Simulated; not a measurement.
# ThNi5, HSE06: a self-consistent calculation at fixed positions

Program: an electronic-structure code (development build), plane waves with its own PAW datasets. The cell is a known structure type with other elements put in, at an estimated volume. It was generated, and needn't be a real material.

## Input

Lengths are in Å, energies in eV and positions fractional. Keys for the starting density, mixing and convergence are left out.

```yaml
crystal:
  lattice:
    - [2.438046, 4.222817, 0.0]
    - [-2.438046, 4.222817, 0.0]
    - [0.0, 0.0, 3.939121]
  atoms:
    - { symbol: Th, position: [0.0, 0.0, 0.0] }
    - { symbol: Ni, position: [0.3333, 0.3334, 0.0], spin: -2.0 }
    - { symbol: Ni, position: [0.6666, 0.6667, 0.0], spin: 2.0 }
    - { symbol: Ni, position: [0.5, 0.5, 0.5], spin: 2.0 }
    - { symbol: Ni, position: [0.5, 0.0, 0.5], spin: -2.0 }
    - { symbol: Ni, position: [0.0, 0.5, 0.5], spin: -2.0 }
kpoints:
  mp_grid: { grid: [4, 4, 5], shift: [0, 0, 0] }
magnetization:
  spin_polarized: true
scf:
  occupations: { method: fermi_dirac, width: 0.0112 }
hamiltonian:
  pseudopotentials: { kind: paw }
  xc: hse06
basis:
  ecutwfc: 420
```

## Result

- Free energy: -42426.7333 eV per cell, -7071.1222 eV per atom (its zero depends on the PAW datasets)
- Energy extrapolated to zero smearing: -42426.7330 eV per cell
- Valence electrons: 102
- k-points at the start of the run: 30
- Spin: collinear
- Total spin moment of the cell: about -1.6 μB

Electrons near each atom are the smooth valence density's integral over a sphere (radii in Å: Th 1.40, Ni 1.38). The spheres may overlap, only waves up to 11 Å⁻¹ are summed, and the values aren't ionic charges. The spin moments are the program's own, from other spheres that don't overlap.

| Atom | Electrons | Spin moment, μB |
|---|---|---|
| Th 1 | 8.59 | 0.08 |
| Ni 2 | 18.19 | -0.05 |
| Ni 3 | 18.19 | -0.05 |
| Ni 4 | 18.04 | -0.68 |
| Ni 5 | 18.04 | -0.68 |
| Ni 6 | 18.04 | -0.68 |

Long-wave Fourier components of the smooth valence density, as its integral over the cell times exp(-iG·r), in electrons:

| h k l | d, Å | Re | Im |
|---|---|---|---|
| 0 1 0 | 4.223 | -24.6 | 0.00 |
| 1 0 0 | 4.223 | -24.6 | 0.00 |
| 1 1 0 | 4.223 | -24.6 | 0.00 |
| 0 0 1 | 3.939 | -9.10 | 0.00 |
| 0 1 1 | 2.881 | 3.42 | 0.00 |
| 0 1 -1 | 2.881 | 3.42 | 0.00 |
| 1 0 1 | 2.881 | 3.42 | 0.00 |
| 1 0 -1 | 2.881 | 3.42 | 0.00 |
| 1 1 1 | 2.881 | 3.43 | 0.00 |
| 1 1 -1 | 2.881 | 3.43 | 0.00 |
| 1 -1 0 | 2.438 | 14.3 | 0.02 |
| 1 2 0 | 2.438 | 14.3 | -0.01 |
| 2 1 0 | 2.438 | 14.3 | 0.01 |
| 0 2 0 | 2.111 | 23.1 | 0.01 |

This state isn't known to be the ground state.
